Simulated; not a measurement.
# Zr2Mo2Sb2, r2SCAN: a self-consistent calculation at fixed positions

Program: an electronic-structure code (development build), plane waves with its own PAW datasets. The cell is a known structure type with other elements put in, then strained and with its atoms displaced. It was generated, and needn't be a real material.

## Input

Lengths are in Å, energies in eV and positions fractional. Keys for the starting density, mixing and convergence are left out.

```yaml
crystal:
  lattice:
    - [0.017068, 3.982013, 0.003426]
    - [3.984543, 0.017068, -0.000752]
    - [2.002273, 1.992855, -7.782649]
  atoms:
    - { symbol: Zr, position: [0.28432, 0.348464, 0.350833] }
    - { symbol: Zr, position: [0.652328, 0.658281, 0.654298] }
    - { symbol: Mo, position: [0.516395, 0.006745, 0.017312] }
    - { symbol: Mo, position: [0.001603, 0.505124, 0.991481] }
    - { symbol: Sb, position: [0.172158, 0.109306, 0.759594] }
    - { symbol: Sb, position: [0.884851, 0.8803, 0.25768] }
kpoints:
  mp_grid: { grid: [5, 5, 3], shift: [0.5, 0.0, 0.0] }
magnetization:
  spin_polarized: false
scf:
  occupations: { method: fermi_dirac }
  lower_state_search: "off"
hamiltonian:
  pseudopotentials: { kind: paw }
  xc: r2scan
basis:
  ecutwfc: 500
```

## Result

- Free energy: -31324.4685 eV per cell, -5220.7448 eV per atom (its zero depends on the PAW datasets)
- Energy extrapolated to zero smearing: -31324.3728 eV per cell
- Valence electrons: 82
- k-points at the start of the run: 38
- Spin: not polarised

Electrons near each atom are the smooth valence density's integral over a sphere (radii in Å: Zr 1.40, Mo 1.40, Sb 1.40). The spheres may overlap, only waves up to 11 Å⁻¹ are summed, and the values aren't ionic charges.

| Atom | Electrons |
|---|---|
| Zr 1 | 9.98 |
| Zr 2 | 9.98 |
| Mo 3 | 12.72 |
| Mo 4 | 12.72 |
| Sb 5 | 13.54 |
| Sb 6 | 13.52 |

Long-wave Fourier components of the smooth valence density, as its integral over the cell times exp(-iG·r), in electrons:

| h k l | d, Å | Re | Im |
|---|---|---|---|
| 0 0 1 | 7.784 | 13.2 | -0.51 |
| 0 0 2 | 3.892 | -7.21 | 1.43 |
| 0 1 1 | 3.860 | 8.70 | -1.77 |
| 0 1 0 | 3.860 | 7.40 | 0.60 |
| 1 0 0 | 3.859 | 6.98 | -2.68 |
| 1 0 1 | 3.856 | 8.83 | -2.88 |
| 1 0 -1 | 3.162 | -2.55 | 3.90 |
| 0 1 2 | 3.161 | -2.06 | -2.34 |
| 0 1 -1 | 3.160 | 0.32 | 0.13 |
| 1 0 2 | 3.156 | 1.74 | 8.76 |
| 1 1 1 | 2.829 | 13.1 | 0.16 |
| 1 -1 0 | 2.804 | 12.1 | -0.84 |
| 1 1 0 | 2.659 | -19.3 | 0.47 |
| 1 1 2 | 2.658 | -18.1 | 0.79 |

This state isn't known to be the ground state.
